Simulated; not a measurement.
# Se8Hg2Si2Ag4, PBE: a self-consistent calculation at fixed positions

Program: an electronic-structure code (development build), plane waves with its own PAW datasets. The cell is a known structure type with other elements put in, at an estimated volume. It was generated, and needn't be a real material.

## Input

Lengths are in Å, energies in eV and positions fractional. Keys for the starting density, mixing and convergence are left out.

```yaml
crystal:
  lattice:
    - [8.323706, 0.0, 0.0]
    - [0.0, 7.220896, 0.0]
    - [0.0, 0.0, 6.876674]
  atoms:
    - { symbol: Se, position: [0.0, 0.637, 0.148] }
    - { symbol: Se, position: [0.5, 0.363, 0.648] }
    - { symbol: Hg, position: [0.0, 0.6398, 0.53] }
    - { symbol: Hg, position: [0.5, 0.3602, 0.03] }
    - { symbol: Se, position: [0.256, 0.178, 0.13] }
    - { symbol: Se, position: [0.244, 0.822, 0.63] }
    - { symbol: Se, position: [0.744, 0.178, 0.13] }
    - { symbol: Se, position: [0.756, 0.822, 0.63] }
    - { symbol: Si, position: [0.0, 0.339, 0.03] }
    - { symbol: Si, position: [0.5, 0.661, 0.53] }
    - { symbol: Ag, position: [0.2505, 0.1579, 0.502] }
    - { symbol: Ag, position: [0.2495, 0.8421, 0.002] }
    - { symbol: Ag, position: [0.7495, 0.1579, 0.502] }
    - { symbol: Ag, position: [0.7505, 0.8421, 0.002] }
    - { symbol: Se, position: [0.0, 0.32, 0.663] }
    - { symbol: Se, position: [0.5, 0.68, 0.163] }
kpoints:
  mp_grid: { grid: [2, 3, 3], shift: [0.5, 0.5, 0.0] }
magnetization:
  spin_polarized: false
scf:
  occupations: { method: gaussian, width: 0.0777 }
  lower_state_search: "off"
hamiltonian:
  pseudopotentials: { kind: paw }
  xc: pbe
basis:
  ecutwfc: 420
```

## Result

- Free energy: -103015.6882 eV per cell, -6438.4805 eV per atom (its zero depends on the PAW datasets)
- Energy extrapolated to zero smearing: -103015.6882 eV per cell
- Valence electrons: 252
- k-points at the start of the run: 4
- Spin: not polarised

Electrons near each atom are the smooth valence density's integral over a sphere (radii in Å: Se 1.40, Hg 1.40, Si 1.40, Ag 1.40). The spheres may overlap, only waves up to 11 Å⁻¹ are summed, and the values aren't ionic charges.

| Atom | Electrons |
|---|---|
| Se 1 | 15.10 |
| Se 2 | 15.10 |
| Hg 3 | 18.78 |
| Hg 4 | 18.78 |
| Se 5 | 15.10 |
| Se 6 | 15.10 |
| Se 7 | 15.10 |
| Se 8 | 15.10 |
| Si 9 | 3.17 |
| Si 10 | 3.17 |
| Ag 11 | 18.09 |
| Ag 12 | 18.09 |
| Ag 13 | 18.09 |
| Ag 14 | 18.09 |
| Se 15 | 15.09 |
| Se 16 | 15.09 |

Long-wave Fourier components of the smooth valence density, as its integral over the cell times exp(-iG·r), in electrons:

| h k l | d, Å | Re | Im |
|---|---|---|---|
| 0 1 0 | 7.221 | 5.75 | 0.00 |
| 1 1 0 | 5.455 | 0.00 | 19.8 |
| 1 -1 0 | 5.455 | 0.00 | -19.8 |
| 1 0 1 | 5.301 | -27.3 | 8.40 |
| 1 0 -1 | 5.301 | -27.3 | -8.40 |
| 0 1 1 | 4.980 | -2.82 | 16.8 |
| 0 1 -1 | 4.980 | 2.82 | 16.8 |
| 1 1 1 | 4.273 | 12.6 | 1.41 |
| 1 1 -1 | 4.273 | 12.6 | -1.41 |
| 1 -1 1 | 4.273 | 12.6 | 1.41 |
| 1 -1 -1 | 4.273 | 12.6 | -1.41 |
| 2 0 0 | 4.162 | -26.3 | 0.00 |
| 0 2 0 | 3.610 | -78.1 | 0.00 |
| 2 1 0 | 3.606 | -97.8 | 0.00 |

This state isn't known to be the ground state.
